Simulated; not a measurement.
# Ba2Fe2S6, r2SCAN +U: a self-consistent calculation at fixed positions

Program: an electronic-structure code (development build), plane waves with its own PAW datasets. The cell is a known structure type with other elements put in, at an estimated volume. It was generated, and needn't be a real material.

## Input

Lengths are in Å, energies in eV and positions fractional. Keys for the starting density, mixing and convergence are left out.

```yaml
crystal:
  lattice:
    - [4.54093717, 4.528749, 0.0]
    - [4.51658466, -4.528749, 0.0]
    - [0.01217626, 0.01214249, 4.52872715]
  atoms:
    - { symbol: Ba, position: [0.0, 0.0, 0.0], spin: 0.0 }
    - { symbol: Ba, position: [0.5, 0.5, 0.0], spin: 0.0 }
    - { symbol: Fe, position: [0.4864, 0.0, 0.4864], spin: 4.0 }
    - { symbol: Fe, position: [0.9864, 0.5, 0.4864], spin: -4.0 }
    - { symbol: S, position: [0.0093, 0.5, 0.0181], spin: 0.0 }
    - { symbol: S, position: [0.5093, 0.0, 0.0181], spin: 0.0 }
    - { symbol: S, position: [0.2637, 0.7544, 0.5093], spin: 0.0 }
    - { symbol: S, position: [0.7637, 0.2544, 0.5093], spin: 0.0 }
    - { symbol: S, position: [0.2637, 0.2456, 0.5093], spin: 0.0 }
    - { symbol: S, position: [0.7637, 0.7456, 0.5093], spin: 0.0 }
kpoints:
  mp_grid: { grid: [3, 3, 4], shift: [0.5, 0.0, 0.0] }
magnetization:
  spin_polarized: true
scf:
  occupations: { method: fermi_dirac }
hamiltonian:
  pseudopotentials: { kind: paw }
  xc: r2scan
  hubbard:
    projectors: all-electron-ortho-atomic
    sites: [{ species: Fe, l: d, u_eff: 2.41 }]
basis:
  ecutwfc: 500
```

## Result

- Free energy: -26342.4874 eV per cell, -2634.2487 eV per atom (its zero depends on the PAW datasets)
- Energy extrapolated to zero smearing: -26342.4174 eV per cell
- Valence electrons: 88
- k-points at the start of the run: 14
- Spin: collinear
- Total spin moment of the cell: about 0.0 μB

Electrons near each atom are the smooth valence density's integral over a sphere (radii in Å: Ba 1.40, Fe 1.40, S 1.32). The spheres may overlap, only waves up to 11 Å⁻¹ are summed, and the values aren't ionic charges. The spin moments are the program's own, from other spheres that don't overlap.

| Atom | Electrons | Spin moment, μB |
|---|---|---|
| Ba 1 | 7.41 | 0.00 |
| Ba 2 | 7.41 | 0.00 |
| Fe 3 | 16.17 | 3.15 |
| Fe 4 | 16.17 | -3.15 |
| S 5 | 5.53 | -0.07 |
| S 6 | 5.53 | 0.07 |
| S 7 | 5.54 | 0.04 |
| S 8 | 5.54 | -0.04 |
| S 9 | 5.54 | 0.04 |
| S 10 | 5.54 | -0.04 |

Long-wave Fourier components of the smooth valence density, as its integral over the cell times exp(-iG·r), in electrons:

| h k l | d, Å | Re | Im |
|---|---|---|---|
| 1 -1 0 | 4.529 | -23.3 | -2.30 |
| 1 1 0 | 4.529 | -23.3 | -2.30 |
| 0 0 1 | 4.529 | -23.4 | -2.30 |
| 2 0 0 | 3.207 | 24.8 | 5.43 |
| 1 -1 1 | 3.207 | 24.8 | 5.46 |
| 1 1 1 | 3.207 | 24.8 | 5.46 |
| 0 2 0 | 3.198 | 24.9 | 0.00 |
| 1 -1 -1 | 3.198 | 25.0 | -0.01 |
| 1 1 -1 | 3.198 | 25.0 | -0.01 |
| 2 0 1 | 2.622 | -3.18 | -8.27 |
| 2 0 -1 | 2.612 | -3.56 | -2.76 |
| 0 2 -1 | 2.612 | -3.55 | 2.78 |
| 0 2 1 | 2.612 | -3.55 | -2.78 |
| 2 -2 0 | 2.264 | 29.5 | 1.95 |

This state isn't known to be the ground state.
